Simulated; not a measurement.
# Cl8Ba4, PBE: a self-consistent calculation at fixed positions

Program: an electronic-structure code (development build), plane waves with its own PAW datasets. The cell is a known structure type with other elements put in, at an estimated volume. It was generated, and needn't be a real material.

## Input

Lengths are in Å, energies in eV and positions fractional. Keys for the starting density, mixing and convergence are left out.

```yaml
crystal:
  lattice:
    - [7.92598, 0.0, 0.0]
    - [0.0, 4.746394, 0.0]
    - [0.0, 0.0, 9.499492]
  atoms:
    - { symbol: Cl, position: [0.0284, 0.25, 0.8401] }
    - { symbol: Cl, position: [0.4716, 0.75, 0.3401] }
    - { symbol: Cl, position: [0.5284, 0.25, 0.6599] }
    - { symbol: Cl, position: [0.9716, 0.75, 0.1599] }
    - { symbol: Ba, position: [0.2447, 0.25, 0.1149] }
    - { symbol: Ba, position: [0.2553, 0.75, 0.6149] }
    - { symbol: Ba, position: [0.7447, 0.25, 0.3851] }
    - { symbol: Ba, position: [0.7553, 0.75, 0.8851] }
    - { symbol: Cl, position: [0.1422, 0.25, 0.4272] }
    - { symbol: Cl, position: [0.3578, 0.75, 0.9272] }
    - { symbol: Cl, position: [0.6422, 0.25, 0.0728] }
    - { symbol: Cl, position: [0.8578, 0.75, 0.5728] }
kpoints:
  mp_grid: { grid: [3, 4, 2], shift: [0.0, 0.5, 0.0] }
magnetization:
  spin_polarized: false
scf:
  occupations: { method: fermi_dirac }
  lower_state_search: "off"
hamiltonian:
  pseudopotentials: { kind: paw }
  xc: pbe
basis:
  ecutwfc: 420
```

## Result

- Free energy: -32465.0010 eV per cell, -2705.4167 eV per atom (its zero depends on the PAW datasets)
- Energy extrapolated to zero smearing: -32465.0010 eV per cell
- Valence electrons: 96
- k-points at the start of the run: 8
- Spin: not polarised

Electrons near each atom are the smooth valence density's integral over a sphere (radii in Å: Cl 1.28, Ba 1.40). The spheres may overlap, only waves up to 11 Å⁻¹ are summed, and the values aren't ionic charges.

| Atom | Electrons |
|---|---|
| Cl 1 | 6.22 |
| Cl 2 | 6.22 |
| Cl 3 | 6.22 |
| Cl 4 | 6.22 |
| Ba 5 | 7.32 |
| Ba 6 | 7.32 |
| Ba 7 | 7.32 |
| Ba 8 | 7.32 |
| Cl 9 | 6.26 |
| Cl 10 | 6.26 |
| Cl 11 | 6.26 |
| Cl 12 | 6.26 |

Long-wave Fourier components of the smooth valence density, as its integral over the cell times exp(-iG·r), in electrons:

| h k l | d, Å | Re | Im |
|---|---|---|---|
| 1 0 1 | 6.086 | -0.10 | 0.00 |
| 1 0 -1 | 6.086 | -0.10 | 0.00 |
| 0 0 2 | 4.750 | 7.25 | 0.00 |
| 0 1 1 | 4.246 | -6.31 | 0.00 |
| 0 1 -1 | 4.246 | 6.31 | 0.00 |
| 1 0 2 | 4.074 | -5.46 | 0.00 |
| 1 0 -2 | 4.074 | 5.46 | 0.00 |
| 2 0 0 | 3.963 | -6.42 | 0.00 |
| 1 1 1 | 3.743 | -3.25 | 0.00 |
| 1 1 -1 | 3.743 | -3.25 | 0.00 |
| 1 -1 1 | 3.743 | 3.25 | 0.00 |
| 1 -1 -1 | 3.743 | 3.25 | 0.00 |
| 2 0 1 | 3.658 | -3.39 | 0.00 |
| 2 0 -1 | 3.658 | 3.39 | 0.00 |

This state isn't known to be the ground state.
